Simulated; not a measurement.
# YbLiK2F6, PBE +U: a self-consistent calculation at fixed positions

Program: an electronic-structure code (development build), plane waves with its own PAW datasets. The cell is a known structure type with other elements put in, at an estimated volume. It was generated, and needn't be a real material.

## Input

Lengths are in Å, energies in eV and positions fractional. Keys for the starting density, mixing and convergence are left out.

```yaml
crystal:
  lattice:
    - [0.0, 4.21273257, 4.21273257]
    - [4.21273257, 0.0, 4.21273257]
    - [4.21273257, 4.21273257, 0.0]
  atoms:
    - { symbol: Yb, position: [0.0, 0.0, 0.0], spin: 1.0 }
    - { symbol: Li, position: [0.5, 0.5, 0.5] }
    - { symbol: K, position: [0.25, 0.25, 0.25] }
    - { symbol: K, position: [0.75, 0.75, 0.75] }
    - { symbol: F, position: [0.743310009, 0.256689991, 0.256689991] }
    - { symbol: F, position: [0.256689991, 0.743310009, 0.743310009] }
    - { symbol: F, position: [0.256689991, 0.743310009, 0.256689991] }
    - { symbol: F, position: [0.743310009, 0.256689991, 0.743310009] }
    - { symbol: F, position: [0.256689991, 0.256689991, 0.743310009] }
    - { symbol: F, position: [0.743310009, 0.743310009, 0.256689991] }
kpoints:
  mp_grid: { grid: [4, 4, 4], shift: [0.0, 0.0, 0.0] }
magnetization:
  spin_polarized: true
scf:
  occupations: { method: fermi_dirac }
hamiltonian:
  pseudopotentials: { kind: paw }
  xc: pbe
  hubbard:
    projectors: all-electron-ortho-atomic
    sites: [{ species: Yb, l: f, u_eff: 6.25 }]
basis:
  ecutwfc: 420
```

## Result

- Free energy: -21940.1064 eV per cell, -2194.0106 eV per atom (its zero depends on the PAW datasets)
- Energy extrapolated to zero smearing: -21940.1064 eV per cell
- Valence electrons: 87
- k-points at the start of the run: 36 (the crystal's symmetry wasn't imposed)
- Spin: collinear
- Total spin moment of the cell: about 1.0 μB

Electrons near each atom are the smooth valence density's integral over a sphere (radii in Å: Yb 1.40, Li 1.40, K 1.40, F 0.96). The spheres may overlap, only waves up to 11 Å⁻¹ are summed, and the values aren't ionic charges. The spin moments are the program's own, from other spheres that don't overlap.

| Atom | Electrons | Spin moment, μB |
|---|---|---|
| Yb 1 | 22.14 | 0.98 |
| Li 2 | 3.29 | 0.00 |
| K 3 | 7.81 | 0.00 |
| K 4 | 7.81 | 0.00 |
| F 5 | 6.72 | 0.00 |
| F 6 | 6.72 | 0.00 |
| F 7 | 6.72 | 0.00 |
| F 8 | 6.72 | 0.00 |
| F 9 | 6.72 | 0.00 |
| F 10 | 6.72 | 0.00 |

Eigenvalues of the Hubbard occupation matrices (spin up; spin down):

- Yb 1 4f: 1.00 1.00 1.00 1.00 1.00 1.00 1.00; 0.03 1.00 1.00 1.00 1.00 1.00 1.00

Long-wave Fourier components of the smooth valence density, as its integral over the cell times exp(-iG·r), in electrons:

| h k l | d, Å | Re | Im |
|---|---|---|---|
| 0 0 1 | 4.864 | 16.0 | 0.00 |
| 0 1 0 | 4.864 | 16.0 | 0.00 |
| 1 0 0 | 4.864 | 16.0 | 0.00 |
| 1 1 1 | 4.864 | 16.0 | 0.00 |
| 0 1 1 | 4.213 | 21.1 | 0.00 |
| 1 0 1 | 4.213 | 21.1 | 0.00 |
| 1 1 0 | 4.213 | 21.1 | 0.00 |
| 1 2 1 | 2.979 | 17.1 | 0.00 |
| 2 1 1 | 2.979 | 17.1 | 0.00 |
| 0 1 -1 | 2.979 | 17.1 | 0.00 |
| 1 0 -1 | 2.979 | 17.1 | 0.00 |
| 1 1 2 | 2.979 | 17.1 | 0.00 |
| 1 -1 0 | 2.979 | 17.1 | 0.00 |
| 0 1 2 | 2.540 | 13.3 | 0.00 |

This state isn't known to be the ground state.
